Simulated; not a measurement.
# B4Ir4Ca2, r2SCAN: a self-consistent calculation at fixed positions

Program: an electronic-structure code (development build), plane waves with its own PAW datasets. The cell matches entry 7209442 of the Crystallography Open Database, at 0.974 times its volume per atom.

## Input

Lengths are in Å, energies in eV and positions fractional. Keys for the starting density, mixing and convergence are left out.

```yaml
crystal:
  lattice:
    - [0.0, 4.588002, 2.912789]
    - [0.0, -4.588002, 2.912789]
    - [5.316572, 0.0, -2.912789]
  atoms:
    - { symbol: B, position: [0.3202, 0.6798, 0.0] }
    - { symbol: B, position: [0.6798, 0.3202, 0.0] }
    - { symbol: B, position: [0.4298, 0.5702, 0.5] }
    - { symbol: B, position: [0.0702, 0.9298, 0.5] }
    - { symbol: Ir, position: [0.371, 0.371, 0.742] }
    - { symbol: Ir, position: [0.629, 0.629, 0.258] }
    - { symbol: Ir, position: [0.379, 0.879, 0.758] }
    - { symbol: Ir, position: [0.121, 0.621, 0.242] }
    - { symbol: Ca, position: [0.0, 0.0, 0.0] }
    - { symbol: Ca, position: [0.75, 0.25, 0.5] }
kpoints:
  mp_grid: { grid: [4, 4, 4], shift: [0.5, 0.5, 0.0] }
magnetization:
  spin_polarized: false
scf:
  occupations: { method: fermi_dirac, width: 0.0852 }
  lower_state_search: "off"
hamiltonian:
  pseudopotentials: { kind: paw }
  xc: r2scan
basis:
  ecutwfc: 500
```

## Result

- Free energy: -52072.1574 eV per cell, -5207.2157 eV per atom (its zero depends on the PAW datasets)
- Energy extrapolated to zero smearing: -52072.1333 eV per cell
- Valence electrons: 100
- k-points at the start of the run: 15
- Spin: not polarised

Electrons near each atom are the smooth valence density's integral over a sphere (radii in Å: B 1.15, Ir 1.40, Ca 1.40). The spheres may overlap, only waves up to 11 Å⁻¹ are summed, and the values aren't ionic charges.

| Atom | Electrons |
|---|---|
| B 1 | 3.28 |
| B 2 | 3.28 |
| B 3 | 3.28 |
| B 4 | 3.28 |
| Ir 5 | 16.57 |
| Ir 6 | 16.57 |
| Ir 7 | 16.57 |
| Ir 8 | 16.57 |
| Ca 9 | 8.49 |
| Ca 10 | 8.49 |

Long-wave Fourier components of the smooth valence density, as its integral over the cell times exp(-iG·r), in electrons:

| h k l | d, Å | Re | Im |
|---|---|---|---|
| 0 1 0 | 4.464 | -12.7 | 12.7 |
| 0 1 -1 | 4.464 | -12.7 | -12.7 |
| 1 0 0 | 4.464 | -12.7 | -12.7 |
| 1 0 -1 | 4.464 | -12.7 | 12.7 |
| 1 -1 1 | 3.474 | 5.76 | 0.00 |
| 1 -1 -1 | 3.474 | 5.76 | 0.00 |
| 0 1 1 | 2.876 | 18.9 | 18.9 |
| 0 1 -2 | 2.876 | 18.9 | -18.9 |
| 1 0 1 | 2.876 | 18.9 | -18.9 |
| 1 0 -2 | 2.876 | 18.9 | 18.9 |
| 0 0 2 | 2.658 | -20.1 | 0.00 |
| 1 -2 0 | 2.624 | -4.86 | 4.86 |
| 1 -2 1 | 2.624 | -4.86 | -4.86 |
| 2 -1 0 | 2.624 | -4.86 | 4.86 |

This state isn't known to be the ground state.
